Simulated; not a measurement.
# Te, a composed functional: a self-consistent calculation at fixed positions

Program: an electronic-structure code (development build), plane waves with its own PAW datasets. The system is an isolated atom, molecule or cluster in a periodic box.

## Input

Lengths are in Å, energies in eV and positions fractional. Keys for the starting density, mixing and convergence are left out.

```yaml
crystal:
  lattice:
    - [9.153371, 0.0, 0.0]
    - [0.0, 9.031805, 0.0]
    - [0.0, 0.0, 11.44928]
  atoms:
    - { symbol: Te, position: [0.533019, 0.787466, 0.543853] }
kpoints:
  mp_grid: { grid: [1, 1, 1], shift: [0.0, 0.0, 0.0] }
magnetization:
  spin_polarized: false
scf:
  occupations: { method: cold, width: 0.039 }
  lower_state_search: "off"
hamiltonian:
  pseudopotentials: { kind: paw }
  xc: { exchange: rpw86, correlation: pbe }
basis:
  ecutwfc: 420
```

## Result

- Free energy: -7028.6476 eV per cell, -7028.6476 eV per atom (its zero depends on the PAW datasets)
- Energy extrapolated to zero smearing: -7028.6381 eV per cell
- Valence electrons: 16
- k-points at the start of the run: 1
- Spin: not polarised

Electrons near each atom are the smooth valence density's integral over a sphere (radii in Å: Te 1.40). The spheres may overlap, only waves up to 11 Å⁻¹ are summed, and the values aren't ionic charges.

| Atom | Electrons |
|---|---|
| Te 1 | 13.80 |

Long-wave Fourier components of the smooth valence density, as its integral over the cell times exp(-iG·r), in electrons:

| h k l | d, Å | Re | Im |
|---|---|---|---|
| 0 0 1 | 11.449 | -14.7 | 4.15 |
| 1 0 0 | 9.153 | -14.6 | 3.07 |
| 0 1 0 | 9.032 | 3.46 | 14.4 |
| 1 0 1 | 7.149 | 12.6 | -6.61 |
| 1 0 -1 | 7.149 | 14.2 | 0.97 |
| 0 1 1 | 7.091 | -6.95 | -12.4 |
| 0 1 -1 | 7.091 | 0.57 | -14.2 |
| 1 1 0 | 6.429 | -5.95 | -12.5 |
| 1 -1 0 | 6.429 | -0.39 | 13.9 |
| 0 0 2 | 5.725 | 11.4 | -7.02 |
| 1 1 1 | 5.606 | 8.77 | 10.0 |
| 1 1 -1 | 5.606 | 2.22 | 13.1 |
| 1 -1 1 | 5.606 | -3.27 | -12.9 |
| 1 -1 -1 | 5.606 | 3.98 | -12.7 |

This state isn't known to be the ground state.
